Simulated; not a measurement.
# H2O2CuC2, r2SCAN +U: a self-consistent calculation at fixed positions

Program: an electronic-structure code (development build), plane waves with its own PAW datasets. The cell is a known structure type with other elements put in, at an estimated volume. It was generated, and needn't be a real material.

## Input

Lengths are in Å, energies in eV and positions fractional. Keys for the starting density, mixing and convergence are left out.

```yaml
crystal:
  lattice:
    - [1.34474359, 2.32916379, 0.0]
    - [-1.34474359, 2.32916379, 0.0]
    - [0.0, 0.0, 28.54118353]
  atoms:
    - { symbol: H, position: [0.66667, 0.66666, 0.38513] }
    - { symbol: O, position: [0.66667, 0.66666, 0.41812] }
    - { symbol: Cu, position: [0.0, 0.0, 0.45845], spin: 1.0 }
    - { symbol: O, position: [0.33333, 0.33334, 0.49822] }
    - { symbol: H, position: [0.33333, 0.33334, 0.53131] }
    - { symbol: C, position: [0.0, 0.0, 0.61768] }
    - { symbol: C, position: [0.33333, 0.33334, 0.61769] }
kpoints:
  mp_grid: { grid: [8, 8, 1], shift: [0.0, 0.0, 0.5] }
magnetization:
  spin_polarized: true
scf:
  occupations: { method: fermi_dirac }
hamiltonian:
  pseudopotentials: { kind: paw }
  xc: r2scan
  hubbard:
    projectors: all-electron-ortho-atomic
    sites: [{ species: Cu, l: d, u_eff: 3.2 }]
basis:
  ecutwfc: 500
```

## Result

- Free energy: -8299.3696 eV per cell, -1185.6242 eV per atom (its zero depends on the PAW datasets)
- Energy extrapolated to zero smearing: -8299.3574 eV per cell
- Valence electrons: 41
- k-points at the start of the run: 34 (the crystal's symmetry wasn't imposed)
- Spin: collinear
- Total spin moment of the cell: about 1.1 μB

Electrons near each atom are the smooth valence density's integral over a sphere (radii in Å: H 0.66, O 0.95, Cu 1.40, C 1.06). The spheres may overlap, only waves up to 11 Å⁻¹ are summed, and the values aren't ionic charges. The spin moments are the program's own, from other spheres that don't overlap.

| Atom | Electrons | Spin moment, μB |
|---|---|---|
| H 1 | 1.12 | 0.00 |
| O 2 | 6.01 | 0.06 |
| Cu 3 | 19.93 | 0.77 |
| O 4 | 6.01 | 0.07 |
| H 5 | 1.10 | 0.00 |
| C 6 | 4.17 | 0.00 |
| C 7 | 4.16 | 0.00 |

Eigenvalues of the Hubbard occupation matrices (spin up; spin down):

- Cu 3 3d: 0.99 0.99 0.99 1.00 1.00; 0.30 0.96 0.99 1.00 1.00

Long-wave Fourier components of the smooth valence density, as its integral over the cell times exp(-iG·r), in electrons:

| h k l | d, Å | Re | Im |
|---|---|---|---|
| 0 0 1 | 28.541 | -37.1 | -2.98 |
| 0 0 2 | 14.271 | 27.0 | 7.39 |
| 0 0 3 | 9.514 | -14.8 | -13.3 |
| 0 0 4 | 7.135 | 4.78 | 19.2 |
| 0 0 5 | 5.708 | 0.61 | -22.7 |
| 0 0 6 | 4.757 | -1.68 | 22.1 |
| 0 0 7 | 4.077 | 0.64 | -17.5 |
| 0 0 8 | 3.568 | 0.01 | 10.6 |
| 0 0 9 | 3.171 | 1.11 | -4.08 |
| 0 0 10 | 2.854 | -3.78 | -0.23 |
| 0 0 11 | 2.595 | 6.73 | 1.80 |
| 0 0 12 | 2.378 | -8.56 | -1.49 |
| 0 1 0 | 2.329 | 9.40 | -1.42 |
| 1 0 0 | 2.329 | 9.46 | -1.42 |

This state isn't known to be the ground state.
